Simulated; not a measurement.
# RuF6K, a composed functional: a self-consistent calculation at fixed positions

Program: an electronic-structure code (development build), plane waves with its own PAW datasets. The cell is a known structure type with other elements put in, then strained and with its atoms displaced. It was generated, and needn't be a real material.

## Input

Lengths are in Å, energies in eV and positions fractional. Keys for the starting density, mixing and convergence are left out.

```yaml
crystal:
  lattice:
    - [4.804505, 0.036664, -0.029585]
    - [-0.564124, 4.807892, -0.008303]
    - [-0.634748, -0.703871, 4.758258]
  atoms:
    - { symbol: Ru, position: [0.008506, 0.000916, 0.005516] }
    - { symbol: F, position: [0.718533, 0.788177, 0.102905] }
    - { symbol: F, position: [0.105465, 0.708961, 0.785579] }
    - { symbol: F, position: [0.783202, 0.099989, 0.715861] }
    - { symbol: F, position: [0.281378, 0.211986, 0.890044] }
    - { symbol: F, position: [0.904981, 0.285285, 0.209272] }
    - { symbol: F, position: [0.208428, 0.899983, 0.283205] }
    - { symbol: K, position: [0.498207, 0.506679, 0.497965] }
kpoints:
  mp_grid: { grid: [4, 4, 4], shift: [0.5, 0.0, 0.5] }
magnetization:
  spin_polarized: false
scf:
  occupations: { method: fermi_dirac }
  lower_state_search: "off"
hamiltonian:
  pseudopotentials: { kind: paw }
  xc: { exchange: slater, correlation: pbe }
basis:
  ecutwfc: 420
```

## Result

- Free energy: -11890.3637 eV per cell, -1486.2955 eV per atom (its zero depends on the PAW datasets)
- Energy extrapolated to zero smearing: -11890.1884 eV per cell
- Valence electrons: 67
- k-points at the start of the run: 32
- Spin: not polarised

Electrons near each atom are the smooth valence density's integral over a sphere (radii in Å: Ru 1.40, F 0.96, K 1.40). The spheres may overlap, only waves up to 11 Å⁻¹ are summed, and the values aren't ionic charges.

| Atom | Electrons |
|---|---|
| Ru 1 | 17.97 |
| F 2 | 6.73 |
| F 3 | 6.72 |
| F 4 | 6.72 |
| F 5 | 6.74 |
| F 6 | 6.76 |
| F 7 | 6.81 |
| K 8 | 7.80 |

Long-wave Fourier components of the smooth valence density, as its integral over the cell times exp(-iG·r), in electrons:

| h k l | d, Å | Re | Im |
|---|---|---|---|
| 0 1 0 | 4.759 | 15.9 | 0.17 |
| 0 0 1 | 4.753 | 16.0 | -0.20 |
| 1 0 0 | 4.719 | 16.3 | -0.95 |
| 0 1 -1 | 3.643 | 13.4 | 0.14 |
| 1 0 -1 | 3.642 | 13.8 | 0.43 |
| 1 -1 0 | 3.591 | 13.6 | 0.18 |
| 1 1 0 | 3.153 | 16.5 | -0.55 |
| 0 1 1 | 3.139 | 17.0 | -0.70 |
| 1 0 1 | 3.117 | 17.2 | -1.07 |
| 1 1 -1 | 2.911 | 11.1 | -0.05 |
| 1 -1 -1 | 2.873 | 10.7 | 0.42 |
| 1 -1 1 | 2.857 | 10.4 | -1.27 |
| 1 1 1 | 2.413 | -18.7 | -1.01 |
| 0 2 0 | 2.380 | -2.36 | -0.70 |

This state isn't known to be the ground state.
